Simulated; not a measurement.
# Se6Tl4Ge2, PBE: a self-consistent calculation at fixed positions

Program: an electronic-structure code (development build), plane waves with its own PAW datasets. The cell is a known structure type with other elements put in, then strained and with its atoms displaced. It was generated, and needn't be a real material.

## Input

Lengths are in Å, energies in eV and positions fractional. Keys for the starting density, mixing and convergence are left out.

```yaml
crystal:
  lattice:
    - [0.040636, 3.884958, -0.008121]
    - [11.530315, -1.820397, 0.020107]
    - [0.511225, 0.021108, -7.443939]
  atoms:
    - { symbol: Se, position: [0.096781, 0.171607, 0.982646] }
    - { symbol: Se, position: [0.909402, 0.823369, 0.002757] }
    - { symbol: Tl, position: [0.509751, 0.004538, 0.740323] }
    - { symbol: Tl, position: [0.527202, 0.991082, 0.265884] }
    - { symbol: Tl, position: [0.334352, 0.673093, 0.777389] }
    - { symbol: Tl, position: [0.65631, 0.332412, 0.214399] }
    - { symbol: Ge, position: [0.129888, 0.290189, 0.732518] }
    - { symbol: Ge, position: [0.842907, 0.707791, 0.287433] }
    - { symbol: Se, position: [0.071518, 0.185866, 0.449751] }
    - { symbol: Se, position: [0.891528, 0.824266, 0.521289] }
    - { symbol: Se, position: [0.690755, 0.436643, 0.686562] }
    - { symbol: Se, position: [0.229785, 0.57381, 0.289972] }
kpoints:
  mp_grid: { grid: [5, 2, 3], shift: [0.0, 0.5, 0.5] }
magnetization:
  spin_polarized: false
scf:
  occupations: { method: fermi_dirac, width: 0.1301 }
  lower_state_search: "off"
hamiltonian:
  pseudopotentials: { kind: paw }
  xc: pbe
basis:
  ecutwfc: 420
```

## Result

- Free energy: -87184.6464 eV per cell, -7265.3872 eV per atom (its zero depends on the PAW datasets)
- Energy extrapolated to zero smearing: -87184.6097 eV per cell
- Valence electrons: 176
- k-points at the start of the run: 15
- Spin: not polarised

Electrons near each atom are the smooth valence density's integral over a sphere (radii in Å: Se 1.40, Tl 1.40, Ge 1.40). The spheres may overlap, only waves up to 11 Å⁻¹ are summed, and the values aren't ionic charges.

| Atom | Electrons |
|---|---|
| Se 1 | 15.04 |
| Se 2 | 14.95 |
| Tl 3 | 11.15 |
| Tl 4 | 11.17 |
| Tl 5 | 11.18 |
| Tl 6 | 11.18 |
| Ge 7 | 12.95 |
| Ge 8 | 13.06 |
| Se 9 | 14.94 |
| Se 10 | 15.07 |
| Se 11 | 14.89 |
| Se 12 | 15.00 |

Long-wave Fourier components of the smooth valence density, as its integral over the cell times exp(-iG·r), in electrons:

| h k l | d, Å | Re | Im |
|---|---|---|---|
| 0 1 0 | 11.523 | 4.99 | 1.23 |
| 0 0 1 | 7.445 | -10.4 | -1.55 |
| 0 1 1 | 6.453 | 20.1 | -0.87 |
| 0 1 -1 | 6.070 | -6.01 | -1.55 |
| 0 2 0 | 5.761 | -28.0 | 0.16 |
| 0 2 1 | 4.712 | -20.4 | -0.66 |
| 0 2 -1 | 4.415 | 11.4 | -2.84 |
| 1 0 0 | 3.843 | 25.8 | 4.14 |
| 0 3 0 | 3.841 | -6.23 | 1.86 |
| 1 -1 0 | 3.817 | 22.7 | 3.03 |
| 0 0 2 | 3.722 | -24.7 | 5.79 |
| 0 1 2 | 3.614 | 27.3 | 6.27 |
| 0 3 1 | 3.511 | 12.0 | -2.26 |
| 1 1 0 | 3.496 | -12.3 | 2.56 |

This state isn't known to be the ground state.
